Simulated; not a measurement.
# La2Co2ScSe, a composed functional: a self-consistent calculation at fixed positions

Program: an electronic-structure code (development build), plane waves with its own PAW datasets. The cell is a known structure type with other elements put in, at an estimated volume. It was generated, and needn't be a real material.

## Input

Lengths are in Å, energies in eV and positions fractional. Keys for the starting density, mixing and convergence are left out.

```yaml
crystal:
  lattice:
    - [-2.22859183, 3.2576393, 4.84217036]
    - [4.45718267, 0.0, 0.0]
    - [2.22859183, 3.2576393, -4.84217036]
  atoms:
    - { symbol: La, position: [0.18923, 0.68923, 0.81077] }
    - { symbol: La, position: [0.81077, 0.31077, 0.18923] }
    - { symbol: Co, position: [0.29332, 0.0, 0.29332], spin: 3.0 }
    - { symbol: Co, position: [0.70668, 0.0, 0.70668], spin: -3.0 }
    - { symbol: Sc, position: [0.5, 0.5, 0.5] }
    - { symbol: Se, position: [0.0, 0.0, 0.0] }
kpoints:
  mp_grid: { grid: [4, 5, 4], shift: [0, 0, 0] }
magnetization:
  spin_polarized: true
scf:
  occupations: { method: fermi_dirac }
hamiltonian:
  pseudopotentials: { kind: paw }
  xc:
    exchange: pbe
    correlation: pbe
    exx: [{ coeff: 0.26, omega: 1.067 }, { coeff: 0.04 }]
basis:
  ecutwfc: 420
```

## Result

- Free energy: -30363.2872 eV per cell, -5060.5479 eV per atom (its zero depends on the PAW datasets)
- Energy extrapolated to zero smearing: -30363.1977 eV per cell
- Valence electrons: 83
- k-points at the start of the run: 27
- Spin: collinear
- Total spin moment of the cell: about -0.8 μB

Electrons near each atom are the smooth valence density's integral over a sphere (radii in Å: La 1.40, Co 1.39, Sc 1.40, Se 1.40). The spheres may overlap, only waves up to 11 Å⁻¹ are summed, and the values aren't ionic charges. The spin moments are the program's own, from other spheres that don't overlap.

| Atom | Electrons | Spin moment, μB |
|---|---|---|
| La 1 | 8.20 | 0.07 |
| La 2 | 8.20 | 0.07 |
| Co 3 | 17.32 | -1.03 |
| Co 4 | 17.32 | -1.03 |
| Sc 5 | 9.56 | 0.29 |
| Se 6 | 16.55 | 0.00 |

Long-wave Fourier components of the smooth valence density, as its integral over the cell times exp(-iG·r), in electrons:

| h k l | d, Å | Re | Im |
|---|---|---|---|
| 0 0 1 | 5.406 | 2.44 | 0.00 |
| 1 0 0 | 5.406 | 2.44 | 0.00 |
| 1 0 -1 | 4.842 | 42.1 | 0.00 |
| 0 1 0 | 4.049 | 29.2 | 0.00 |
| 1 -1 -1 | 4.049 | 29.2 | 0.00 |
| 0 1 1 | 3.679 | 1.24 | 0.00 |
| 1 -1 0 | 3.679 | 1.24 | 0.00 |
| 1 0 1 | 3.258 | 4.66 | 0.00 |
| 0 1 -1 | 2.929 | 15.6 | 0.00 |
| 1 1 0 | 2.929 | 15.6 | 0.00 |
| 1 -1 -2 | 2.929 | 15.6 | 0.00 |
| 2 -1 -1 | 2.929 | 15.6 | 0.00 |
| 1 0 -2 | 2.893 | -8.91 | 0.00 |
| 2 0 -1 | 2.893 | -8.91 | 0.00 |

This state isn't known to be the ground state.
